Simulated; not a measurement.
# Mn2O2, r2SCAN: a self-consistent calculation at fixed positions

Program: an electronic-structure code (development build), plane waves with its own PAW datasets. The cell is a known structure type with other elements put in, at an estimated volume. It was generated, and needn't be a real material.

## Input

Lengths are in Å, energies in eV and positions fractional. Keys for the starting density, mixing and convergence are left out.

```yaml
crystal:
  lattice:
    - [2.19448588, 2.19448588, 0.0]
    - [-2.19448588, 2.19448588, 0.0]
    - [0.0, 0.0, 4.38897176]
  atoms:
    - { symbol: Mn, position: [0.0, 0.0, 0.0], spin: 5.0 }
    - { symbol: Mn, position: [0.5, 0.5, 0.5], spin: -5.0 }
    - { symbol: O, position: [0.0, 0.0, 0.5] }
    - { symbol: O, position: [0.5, 0.5, 0.0] }
kpoints:
  mp_grid: { grid: [6, 6, 4], shift: [0.5, 0.5, 0.0] }
magnetization:
  spin_polarized: true
scf:
  occupations: { method: fermi_dirac, width: 0.0999 }
hamiltonian:
  pseudopotentials: { kind: paw }
  xc: r2scan
basis:
  ecutwfc: 500
```

## Result

- Free energy: -8947.3250 eV per cell, -2236.8313 eV per atom (its zero depends on the PAW datasets)
- Energy extrapolated to zero smearing: -8947.3242 eV per cell
- Valence electrons: 42
- k-points at the start of the run: 18
- Spin: collinear
- Total spin moment of the cell: about 0.0 μB

Electrons near each atom are the smooth valence density's integral over a sphere (radii in Å: Mn 1.40, O 0.95). The spheres may overlap, only waves up to 11 Å⁻¹ are summed, and the values aren't ionic charges. The spin moments are the program's own, from other spheres that don't overlap.

| Atom | Electrons | Spin moment, μB |
|---|---|---|
| Mn 1 | 14.27 | 4.21 |
| Mn 2 | 14.27 | -4.21 |
| O 3 | 5.75 | -0.10 |
| O 4 | 5.75 | 0.10 |

Long-wave Fourier components of the smooth valence density, as its integral over the cell times exp(-iG·r), in electrons:

| h k l | d, Å | Re | Im |
|---|---|---|---|
| 0 1 1 | 2.534 | 10.6 | 0.00 |
| 0 1 -1 | 2.534 | 10.6 | 0.00 |
| 1 0 1 | 2.534 | 10.6 | 0.00 |
| 1 0 -1 | 2.534 | 10.6 | 0.00 |
| 0 0 2 | 2.195 | 23.5 | 0.00 |
| 1 1 0 | 2.195 | 23.5 | 0.00 |
| 1 -1 0 | 2.195 | 23.5 | 0.00 |
| 0 2 0 | 1.552 | 15.0 | 0.00 |
| 1 1 2 | 1.552 | 15.0 | 0.00 |
| 1 1 -2 | 1.552 | 15.0 | 0.00 |
| 1 -1 2 | 1.552 | 15.0 | 0.00 |
| 1 -1 -2 | 1.552 | 15.0 | 0.00 |
| 2 0 0 | 1.552 | 15.0 | 0.00 |
| 0 1 3 | 1.323 | 6.01 | 0.00 |

This state isn't known to be the ground state.
